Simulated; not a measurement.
# H2Al2SrInLi2P, r2SCAN: a self-consistent calculation at fixed positions

Program: an electronic-structure code (development build), plane waves with its own PAW datasets. The cell is a stack of two films. It was generated, and needn't be a real material.

## Input

Lengths are in Å, energies in eV and positions fractional. Keys for the starting density, mixing and convergence are left out.

```yaml
crystal:
  lattice:
    - [4.547508, 0.020414, -0.110095]
    - [2.291431, 3.781221, 0.103871]
    - [-0.230467, 0.384137, 9.424499]
  atoms:
    - { symbol: H, position: [0.201652, 0.007414, 0.401609] }
    - { symbol: H, position: [0.528203, 0.351774, 0.304518] }
    - { symbol: Al, position: [0.189277, 0.027117, 0.090752] }
    - { symbol: Al, position: [0.52278, 0.367133, 0.127935] }
    - { symbol: Sr, position: [0.861135, 0.683695, 0.353078] }
    - { symbol: In, position: [0.814363, 0.292419, 0.693056] }
    - { symbol: Li, position: [0.153079, 0.627405, 0.791906] }
    - { symbol: P, position: [0.469403, 0.979788, 0.593305] }
    - { symbol: Li, position: [0.485571, 0.974391, 0.889857] }
kpoints:
  mp_grid: { grid: [5, 5, 2], shift: [0.0, 0.5, 0.0] }
magnetization:
  spin_polarized: false
scf:
  occupations: { method: fermi_dirac }
  lower_state_search: "off"
hamiltonian:
  pseudopotentials: { kind: paw }
  xc: r2scan
basis:
  ecutwfc: 500
```

## Result

- Free energy: -11449.6791 eV per cell, -1272.1866 eV per atom (its zero depends on the PAW datasets)
- Energy extrapolated to zero smearing: -11449.6514 eV per cell
- Valence electrons: 42
- k-points at the start of the run: 26
- Spin: not polarised

Electrons near each atom are the smooth valence density's integral over a sphere (radii in Å: H 0.66, Al 1.40, Sr 1.40, In 1.40, Li 1.40, P 1.39). The spheres may overlap, only waves up to 11 Å⁻¹ are summed, and the values aren't ionic charges.

| Atom | Electrons |
|---|---|
| H 1 | 0.60 |
| H 2 | 0.69 |
| Al 3 | 2.08 |
| Al 4 | 2.26 |
| Sr 5 | 8.05 |
| In 6 | 11.50 |
| Li 7 | 2.64 |
| P 8 | 4.38 |
| Li 9 | 2.72 |

Long-wave Fourier components of the smooth valence density, as its integral over the cell times exp(-iG·r), in electrons:

| h k l | d, Å | Re | Im |
|---|---|---|---|
| 0 0 1 | 9.392 | -7.72 | 6.37 |
| 0 0 2 | 4.696 | -9.55 | -1.25 |
| 1 1 0 | 3.910 | -0.87 | -4.07 |
| 1 0 0 | 3.868 | 2.57 | 9.03 |
| 0 1 0 | 3.761 | -0.68 | -2.93 |
| 1 0 -1 | 3.688 | 0.03 | -5.68 |
| 1 1 1 | 3.611 | 6.95 | 8.93 |
| 1 1 -1 | 3.609 | -3.43 | -5.40 |
| 0 1 1 | 3.596 | 10.0 | 0.71 |
| 1 0 1 | 3.474 | -5.54 | -5.47 |
| 0 1 -1 | 3.396 | -7.55 | -0.86 |
| 0 0 3 | 3.131 | 9.89 | -4.82 |
| 1 0 -2 | 3.118 | -6.44 | -7.52 |
| 0 1 2 | 3.062 | -4.75 | 3.21 |

This state isn't known to be the ground state.
